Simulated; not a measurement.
# Au3HPd2Lu2, a composed functional: a self-consistent calculation at fixed positions

Program: an electronic-structure code (development build), plane waves with its own PAW datasets. The cell is a crystal's, with a point defect. It was generated, and needn't be a real material.

## Input

Lengths are in Å, energies in eV and positions fractional. Keys for the starting density, mixing and convergence are left out.

```yaml
crystal:
  lattice:
    - [-3.209088, -0.00352, 3.226684]
    - [3.201205, 0.00223, 3.218801]
    - [0.005751, 6.439062, -0.00129]
  atoms:
    - { symbol: Au, position: [0.029544, 0.480835, 0.244961] }
    - { symbol: H, position: [0.500073, 0.005462, 0.762026] }
    - { symbol: Au, position: [0.989076, 0.489767, 0.757594] }
    - { symbol: Au, position: [0.505928, 0.999801, 0.244613] }
    - { symbol: Pd, position: [0.999079, 0.0135, 0.994036] }
    - { symbol: Pd, position: [0.50322, 0.486746, 0.486613] }
    - { symbol: Lu, position: [0.006754, 0.975746, 0.515304] }
    - { symbol: Lu, position: [0.495889, 0.49697, 0.987767] }
kpoints:
  mp_grid: { grid: [4, 4, 3], shift: [0.0, 0.0, 0.0] }
magnetization:
  spin_polarized: false
scf:
  occupations: { method: gaussian, width: 0.142 }
  lower_state_search: "off"
hamiltonian:
  pseudopotentials: { kind: paw }
  xc: { exchange: { rpbe: 0.84, slater: 0.16 }, correlation: lda }
basis:
  ecutwfc: 420
```

## Result

- Free energy: -83152.6564 eV per cell, -10394.0821 eV per atom (its zero depends on the PAW datasets)
- Energy extrapolated to zero smearing: -83152.6402 eV per cell
- Valence electrons: 144
- k-points at the start of the run: 26
- Spin: not polarised

Electrons near each atom are the smooth valence density's integral over a sphere (radii in Å: Au 1.40, H 0.66, Pd 1.40, Lu 1.40). The spheres may overlap, only waves up to 11 Å⁻¹ are summed, and the values aren't ionic charges.

| Atom | Electrons |
|---|---|
| Au 1 | 18.10 |
| H 2 | 0.57 |
| Au 3 | 18.18 |
| Au 4 | 18.09 |
| Pd 5 | 17.43 |
| Pd 6 | 17.41 |
| Lu 7 | 22.96 |
| Lu 8 | 23.03 |

Long-wave Fourier components of the smooth valence density, as its integral over the cell times exp(-iG·r), in electrons:

| h k l | d, Å | Re | Im |
|---|---|---|---|
| 0 0 1 | 6.439 | 2.08 | -12.9 |
| 1 0 0 | 4.551 | 14.1 | -2.23 |
| 0 1 0 | 4.540 | -14.5 | -2.54 |
| 1 0 -1 | 3.719 | -7.79 | -15.0 |
| 1 0 1 | 3.714 | -13.5 | 15.2 |
| 0 1 1 | 3.712 | -12.7 | -14.4 |
| 0 1 -1 | 3.708 | -10.6 | 7.61 |
| 1 1 0 | 3.223 | 22.3 | 2.22 |
| 0 0 2 | 3.220 | 21.6 | 1.98 |
| 1 -1 0 | 3.205 | 22.4 | 0.65 |
| 1 1 -1 | 2.882 | -3.67 | -15.7 |
| 1 1 1 | 2.881 | 1.30 | 10.3 |
| 1 -1 -1 | 2.871 | -5.01 | -6.72 |
| 1 -1 1 | 2.867 | 3.17 | 18.0 |

This state isn't known to be the ground state.
